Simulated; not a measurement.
# Mo2O4, PBE +U: a self-consistent calculation at fixed positions

Program: an electronic-structure code (development build), plane waves with its own PAW datasets. The cell is a known structure type with other elements put in, at an estimated volume. It was generated, and needn't be a real material.

## Input

Lengths are in Å, energies in eV and positions fractional. Keys for the starting density, mixing and convergence are left out.

```yaml
crystal:
  lattice:
    - [4.65273885, 0.0, 0.0]
    - [0.0, 4.65273885, 0.0]
    - [0.0, 0.0, 3.05848569]
  atoms:
    - { symbol: Mo, position: [0.0, 0.0, 0.0], spin: 2.0 }
    - { symbol: Mo, position: [0.5, 0.5, 0.5], spin: 2.0 }
    - { symbol: O, position: [0.304, 0.304, 0.0] }
    - { symbol: O, position: [0.696, 0.696, 0.0] }
    - { symbol: O, position: [0.804, 0.196, 0.5] }
    - { symbol: O, position: [0.196, 0.804, 0.5] }
kpoints:
  mp_grid: { grid: [4, 4, 6], shift: [0.5, 0.5, 0.0] }
magnetization:
  spin_polarized: true
scf:
  occupations: { method: gaussian, width: 0.0266 }
hamiltonian:
  pseudopotentials: { kind: paw }
  xc: pbe
  hubbard:
    projectors: all-electron-ortho-atomic
    sites: [{ species: Mo, l: d, u_eff: 3.96 }]
basis:
  ecutwfc: 420
```

## Result

- Free energy: -12175.1921 eV per cell, -2029.1987 eV per atom (its zero depends on the PAW datasets)
- Energy extrapolated to zero smearing: -12175.1921 eV per cell
- Valence electrons: 52
- k-points at the start of the run: 12
- Spin: collinear
- Total spin moment of the cell: about 4.0 μB

Electrons near each atom are the smooth valence density's integral over a sphere (radii in Å: Mo 1.40, O 0.95). The spheres may overlap, only waves up to 11 Å⁻¹ are summed, and the values aren't ionic charges. The spin moments are the program's own, from other spheres that don't overlap.

| Atom | Electrons | Spin moment, μB |
|---|---|---|
| Mo 1 | 13.23 | 1.24 |
| Mo 2 | 13.23 | 1.24 |
| O 3 | 5.83 | -0.06 |
| O 4 | 5.83 | -0.06 |
| O 5 | 5.83 | -0.06 |
| O 6 | 5.83 | -0.06 |

Long-wave Fourier components of the smooth valence density, as its integral over the cell times exp(-iG·r), in electrons:

| h k l | d, Å | Re | Im |
|---|---|---|---|
| 1 1 0 | 3.290 | 18.6 | 0.00 |
| 1 -1 0 | 3.290 | 18.6 | 0.00 |
| 0 1 1 | 2.556 | 7.35 | 0.00 |
| 0 1 -1 | 2.556 | 7.35 | 0.00 |
| 1 0 1 | 2.556 | 7.35 | 0.00 |
| 1 0 -1 | 2.556 | 7.35 | 0.00 |
| 0 2 0 | 2.326 | -0.04 | 0.00 |
| 2 0 0 | 2.326 | -0.04 | 0.00 |
| 1 1 1 | 2.240 | -12.4 | 0.00 |
| 1 1 -1 | 2.240 | -12.4 | 0.00 |
| 1 -1 1 | 2.240 | 12.4 | 0.00 |
| 1 -1 -1 | 2.240 | 12.4 | 0.00 |
| 1 2 0 | 2.081 | 7.64 | 0.00 |
| 1 -2 0 | 2.081 | -7.64 | 0.00 |

This state isn't known to be the ground state.
